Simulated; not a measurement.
# OH2, CAM-B3LYP: a self-consistent calculation at fixed positions

Program: an electronic-structure code (development build), plane waves with its own PAW datasets. The system is an isolated atom, molecule or cluster in a periodic box.

## Input

Lengths are in Å, energies in eV and positions fractional. Keys for the starting density, mixing and convergence are left out.

```yaml
crystal:
  lattice:
    - [8.173085, 0.0, 0.0]
    - [0.0, 8.329191, 0.0]
    - [0.0, 0.0, 8.051804]
  atoms:
    - { symbol: O, position: [0.537411998, 0.495252177, 0.451826609] }
    - { symbol: H, position: [0.445121966, 0.436779454, 0.477754804] }
    - { symbol: H, position: [0.554878034, 0.563220546, 0.548173391] }
kpoints:
  mp_grid: { grid: [1, 1, 1], shift: [0, 0, 0] }
magnetization:
  spin_polarized: false
scf:
  occupations: { method: fermi_dirac }
hamiltonian:
  pseudopotentials: { kind: paw }
  xc: cam_b3lyp
basis:
  ecutwfc: 420
```

## Result

- Free energy: -600.7673 eV per cell, -200.2558 eV per atom (its zero depends on the PAW datasets)
- Valence electrons: 8
- k-points at the start of the run: 1
- Spin: not polarised

Electrons near each atom are the smooth valence density's integral over a sphere (radii in Å: O 0.95, H 0.66). The spheres may overlap, only waves up to 11 Å⁻¹ are summed, and the values aren't ionic charges.

| Atom | Electrons |
|---|---|
| O 1 | 6.01 |
| H 2 | 1.18 |
| H 3 | 1.04 |

Long-wave Fourier components of the smooth valence density, as its integral over the cell times exp(-iG·r), in electrons:

| h k l | d, Å | Re | Im |
|---|---|---|---|
| 0 1 0 | 8.329 | -7.50 | -0.19 |
| 1 0 0 | 8.173 | -7.34 | 1.47 |
| 0 0 1 | 8.052 | -7.25 | -1.78 |
| 1 1 0 | 5.834 | 6.83 | -1.23 |
| 1 -1 0 | 5.834 | 6.95 | -1.56 |
| 0 1 1 | 5.789 | 6.69 | 1.88 |
| 0 1 -1 | 5.789 | 6.92 | -1.51 |
| 1 0 1 | 5.736 | 6.99 | 0.32 |
| 1 0 -1 | 5.736 | 6.33 | -2.97 |
| 1 1 1 | 4.724 | -6.41 | -0.50 |
| 1 1 -1 | 4.724 | -5.99 | 2.69 |
| 1 -1 1 | 4.724 | -6.74 | -0.12 |
| 1 -1 -1 | 4.724 | -5.89 | 2.96 |
| 0 2 0 | 4.165 | 6.23 | 0.32 |

This state isn't known to be the ground state.
